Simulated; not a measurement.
# P2Si, r2SCAN: a self-consistent calculation at fixed positions

Program: an electronic-structure code (development build), plane waves with its own PAW datasets. The cell is a known structure type with other elements put in, then strained and with its atoms displaced. It was generated, and needn't be a real material.

## Input

Lengths are in Å, energies in eV and positions fractional. Keys for the starting density, mixing and convergence are left out.

```yaml
crystal:
  lattice:
    - [-0.001359, 2.883625, 2.833172]
    - [2.791867, 0.015575, 2.816237]
    - [2.841673, 2.916497, -0.034231]
  atoms:
    - { symbol: P, position: [0.250256, 0.228331, 0.275669] }
    - { symbol: P, position: [0.753457, 0.733302, 0.768619] }
    - { symbol: Si, position: [0.011417, 0.001084, 0.983545] }
kpoints:
  mp_grid: { grid: [6, 6, 5], shift: [0.0, 0.5, 0.0] }
magnetization:
  spin_polarized: false
scf:
  occupations: { method: fermi_dirac }
  lower_state_search: "off"
hamiltonian:
  pseudopotentials: { kind: paw }
  xc: r2scan
basis:
  ecutwfc: 500
```

## Result

- Free energy: -2155.4249 eV per cell, -718.4750 eV per atom (its zero depends on the PAW datasets)
- Energy extrapolated to zero smearing: -2155.4026 eV per cell
- Valence electrons: 14
- k-points at the start of the run: 90
- Spin: not polarised

Electrons near each atom are the smooth valence density's integral over a sphere (radii in Å: P 1.39, Si 1.40). The spheres may overlap, only waves up to 11 Å⁻¹ are summed, and the values aren't ionic charges.

| Atom | Electrons |
|---|---|
| P 1 | 4.60 |
| P 2 | 4.61 |
| Si 3 | 3.74 |

Long-wave Fourier components of the smooth valence density, as its integral over the cell times exp(-iG·r), in electrons:

| h k l | d, Å | Re | Im |
|---|---|---|---|
| 0 0 1 | 3.336 | 1.28 | 0.16 |
| 1 0 0 | 3.286 | 1.38 | -0.10 |
| 1 1 1 | 3.283 | 1.32 | 0.03 |
| 0 1 0 | 3.259 | 1.37 | 0.00 |
| 1 0 1 | 2.892 | -2.22 | 0.53 |
| 1 1 0 | 2.841 | -2.19 | -0.42 |
| 0 1 1 | 2.817 | -2.18 | 0.15 |
| 1 1 2 | 2.035 | 0.72 | -0.10 |
| 0 1 -1 | 2.033 | 0.70 | 0.16 |
| 2 1 1 | 2.021 | 0.68 | -0.03 |
| 1 0 -1 | 2.019 | 0.66 | 0.07 |
| 1 -1 0 | 2.001 | 0.60 | -0.08 |
| 1 2 1 | 1.983 | 0.53 | 0.05 |
| 1 0 2 | 1.751 | -0.26 | -0.01 |

This state isn't known to be the ground state.
